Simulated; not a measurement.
# Pt2Ba2, a composed functional: a self-consistent calculation at fixed positions

Program: an electronic-structure code (development build), plane waves with its own PAW datasets. The cell matches entry 4113101 of the Crystallography Open Database, at 1.047 times its volume per atom.

## Input

Lengths are in Å, energies in eV and positions fractional. Keys for the starting density, mixing and convergence are left out.

```yaml
crystal:
  lattice:
    - [2.567829, 4.447611, 0.0]
    - [-2.567829, 4.447611, 0.0]
    - [0.0, 0.0, 5.504305]
  atoms:
    - { symbol: Pt, position: [0.0, 0.0, 0.0] }
    - { symbol: Pt, position: [0.0, 0.0, 0.5] }
    - { symbol: Ba, position: [0.3333, 0.3334, 0.25] }
    - { symbol: Ba, position: [0.6666, 0.6667, 0.75] }
kpoints:
  mp_grid: { grid: [3, 3, 2], shift: [0, 0, 0] }
magnetization:
  spin_polarized: false
scf:
  occupations: { method: cold, width: 0.0297 }
hamiltonian:
  pseudopotentials: { kind: paw }
  xc:
    exchange: pbe
    correlation: pbe
    exx: { coeff: 0.234, omega: 0.222 }
basis:
  ecutwfc: 420
```

## Result

The hybrid ran on the mesh above. Its free energy and density were then corrected to a 4×4×3 mesh, by adding the change that a PBE run showed between the two meshes.

- Free energy: -36961.6099 eV per cell, -9240.4025 eV per atom (its zero depends on the PAW datasets)
- Valence electrons: 56
- k-points at the start of the run: 8
- Spin: not polarised

Electrons near each atom are the smooth valence density's integral over a sphere (radii in Å: Pt 1.40, Ba 1.40). The spheres may overlap, only waves up to 11 Å⁻¹ are summed, and the values aren't ionic charges.

| Atom | Electrons |
|---|---|
| Pt 1 | 17.00 |
| Pt 2 | 17.00 |
| Ba 3 | 7.37 |
| Ba 4 | 7.37 |

Long-wave Fourier components of the smooth valence density, as its integral over the cell times exp(-iG·r), in electrons:

| h k l | d, Å | Re | Im |
|---|---|---|---|
| 1 1 0 | 4.448 | 22.9 | 0.00 |
| 0 1 0 | 4.448 | 22.9 | 0.00 |
| 1 0 0 | 4.448 | 22.9 | 0.00 |
| 1 1 1 | 3.459 | 7.47 | 0.00 |
| 1 1 -1 | 3.459 | -7.47 | 0.00 |
| 0 1 1 | 3.459 | -7.46 | 0.00 |
| 0 1 -1 | 3.459 | 7.46 | 0.00 |
| 1 0 1 | 3.459 | -7.46 | 0.00 |
| 1 0 -1 | 3.459 | 7.46 | 0.00 |
| 0 0 2 | 2.752 | 14.0 | 0.00 |
| 1 2 0 | 2.568 | 23.2 | 0.00 |
| 2 1 0 | 2.568 | 23.2 | 0.00 |
| 1 -1 0 | 2.568 | 23.2 | 0.00 |
| 1 1 2 | 2.340 | 18.3 | 0.00 |

This state isn't known to be the ground state.
